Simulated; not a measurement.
# Li2Nb2S4, PBE with spin-orbit coupling: a self-consistent calculation at fixed positions

Program: an electronic-structure code (development build), plane waves with its own PAW datasets. The cell is a known structure type with other elements put in, then strained and with its atoms displaced. It was generated, and needn't be a real material.

## Input

Lengths are in Å, energies in eV and positions fractional. Keys for the starting density, mixing and convergence are left out.

```yaml
crystal:
  lattice:
    - [-0.045124, 4.970724, 0.04198]
    - [4.926901, -0.045124, 0.112809]
    - [2.310724, 2.414361, -5.936349]
  atoms:
    - { symbol: Li, position: [0.511957, 0.494269, 0.997504] }
    - { symbol: Li, position: [0.277417, 0.738391, 0.4894] }
    - { symbol: Nb, position: [0.00991, 0.015987, 0.00806], spin: 1, spin_axis: [0.33919, 0.35441, -0.8714] }
    - { symbol: Nb, position: [0.759623, 0.271052, 0.500968], spin: -1, spin_axis: [0.33919, 0.35441, -0.8714] }
    - { symbol: S, position: [0.194026, 0.222897, 0.536247] }
    - { symbol: S, position: [0.965734, 0.466406, 0.052418] }
    - { symbol: S, position: [0.548684, 0.043612, 0.943396] }
    - { symbol: S, position: [0.784278, 0.796143, 0.444754] }
kpoints:
  mp_grid: { grid: [4, 4, 3], shift: [0.0, 0.0, 0.5] }
magnetization:
  noncollinear: true
  spin_orbit: true
scf:
  occupations: { method: gaussian, width: 0.0395 }
hamiltonian:
  pseudopotentials: { kind: paw_fr }
  xc: pbe
basis:
  ecutwfc: 420
```

## Result

- Free energy: -13131.0064 eV per cell, -1641.3758 eV per atom (its zero depends on the PAW datasets)
- Energy extrapolated to zero smearing: -13131.0045 eV per cell
- Valence electrons: 56
- k-points at the start of the run: 48
- Spin: spinor wavefunctions
- Total spin moment of the cell: about (0.0, 0.2, 0.0) μB

Electrons near each atom are the smooth valence density's integral over a sphere (radii in Å: Li 1.40, Nb 1.40, S 1.32). The spheres may overlap, only waves up to 11 Å⁻¹ are summed, and the values aren't ionic charges. The spin moments are the program's own, under a smooth weight round each atom that overlaps its neighbours', so an atom can show some of a neighbour's spin and they needn't add up to the total.

| Atom | Electrons | Spin moment (x, y, z), μB |
|---|---|---|
| Li 1 | 2.77 | 0.00, 0.00, 0.00 |
| Li 2 | 2.73 | 0.00, 0.00, 0.00 |
| Nb 3 | 11.29 | 0.06, 0.83, 0.10 |
| Nb 4 | 11.36 | -0.04, -0.69, -0.10 |
| S 5 | 5.53 | 0.00, -0.04, -0.01 |
| S 6 | 5.52 | 0.00, 0.03, 0.00 |
| S 7 | 5.48 | 0.00, 0.03, 0.00 |
| S 8 | 5.50 | 0.00, -0.02, 0.00 |

Long-wave Fourier components of the smooth valence density, as the integral over the cell of the density times exp(-iG·r), in electrons:

| h k l | d, Å | Re | Im |
|---|---|---|---|
| 0 0 1 | 6.008 | -0.16 | -1.06 |
| 0 1 0 | 4.628 | 7.69 | -10.5 |
| 1 0 0 | 4.620 | 9.96 | 9.26 |
| 1 0 1 | 4.565 | 6.74 | -8.82 |
| 0 1 1 | 4.485 | 9.13 | 6.35 |
| 1 -1 0 | 3.531 | -0.01 | 1.02 |
| 1 1 1 | 3.465 | -0.11 | 0.79 |
| 0 1 -1 | 3.177 | 3.17 | 1.89 |
| 1 0 -1 | 3.145 | 2.31 | -1.90 |
| 1 0 2 | 3.093 | 3.85 | 1.38 |
| 1 -1 1 | 3.071 | 6.93 | -1.21 |
| 1 1 0 | 3.060 | 7.63 | -2.40 |
| 0 1 2 | 3.041 | 1.61 | -4.29 |
| 1 -1 -1 | 3.018 | 7.03 | 0.10 |

This state isn't known to be the ground state.
